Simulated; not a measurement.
# Te4In2Ag2, r2SCAN: a self-consistent calculation at fixed positions

Program: an electronic-structure code (development build), plane waves with its own PAW datasets. The cell is strained, with displaced atoms. It was generated, and needn't be a real material.

## Input

Lengths are in Å, energies in eV and positions fractional. Keys for the starting density, mixing and convergence are left out.

```yaml
crystal:
  lattice:
    - [-0.108603, 6.270678, -0.069176]
    - [6.272682, -0.108603, -0.011526]
    - [3.093339, 3.148854, -6.144714]
  atoms:
    - { symbol: Te, position: [0.357249, 0.375634, 0.751296] }
    - { symbol: Te, position: [0.63344, 0.121167, 0.234876] }
    - { symbol: Te, position: [0.879679, 0.876602, 0.750243] }
    - { symbol: Te, position: [0.132929, 0.615197, 0.243585] }
    - { symbol: In, position: [0.491459, 0.501054, 0.997986] }
    - { symbol: In, position: [0.257231, 0.760461, 0.487876] }
    - { symbol: Ag, position: [0.005263, 0.006678, 0.986351] }
    - { symbol: Ag, position: [0.738937, 0.26815, 0.496894] }
kpoints:
  mp_grid: { grid: [3, 3, 3], shift: [0.0, 0.5, 0.5] }
magnetization:
  spin_polarized: false
scf:
  occupations: { method: fermi_dirac }
  lower_state_search: "off"
hamiltonian:
  pseudopotentials: { kind: paw }
  xc: r2scan
basis:
  ecutwfc: 500
```

## Result

- Free energy: -54412.7575 eV per cell, -6801.5947 eV per atom (its zero depends on the PAW datasets)
- Energy extrapolated to zero smearing: -54412.7574 eV per cell
- Valence electrons: 128
- k-points at the start of the run: 14
- Spin: not polarised

Electrons near each atom are the smooth valence density's integral over a sphere (radii in Å: Te 1.40, In 1.40, Ag 1.40). The spheres may overlap, only waves up to 11 Å⁻¹ are summed, and the values aren't ionic charges.

| Atom | Electrons |
|---|---|
| Te 1 | 14.31 |
| Te 2 | 14.28 |
| Te 3 | 14.27 |
| Te 4 | 14.31 |
| In 5 | 11.60 |
| In 6 | 11.60 |
| Ag 7 | 18.26 |
| Ag 8 | 18.15 |

Long-wave Fourier components of the smooth valence density, as the integral over the cell of the density times exp(-iG·r), in electrons:

| h k l | d, Å | Re | Im |
|---|---|---|---|
| 0 0 1 | 6.103 | 1.96 | 0.51 |
| 1 0 1 | 5.626 | 7.86 | -3.94 |
| 0 1 1 | 5.587 | 7.82 | 6.44 |
| 0 1 0 | 5.567 | 4.48 | -6.95 |
| 1 0 0 | 5.525 | 5.75 | 3.59 |
| 1 -1 0 | 4.511 | 0.25 | 1.17 |
| 1 1 1 | 4.357 | 0.00 | 2.19 |
| 1 -1 1 | 3.650 | 45.2 | 49.4 |
| 1 -1 -1 | 3.606 | 43.1 | -41.9 |
| 1 1 2 | 3.578 | 48.6 | -40.7 |
| 1 1 0 | 3.516 | 44.4 | 40.4 |
| 1 0 2 | 3.448 | 4.51 | 8.48 |
| 0 1 2 | 3.420 | 3.25 | -4.51 |
| 0 1 -1 | 3.406 | 6.58 | 3.06 |

This state isn't known to be the ground state.
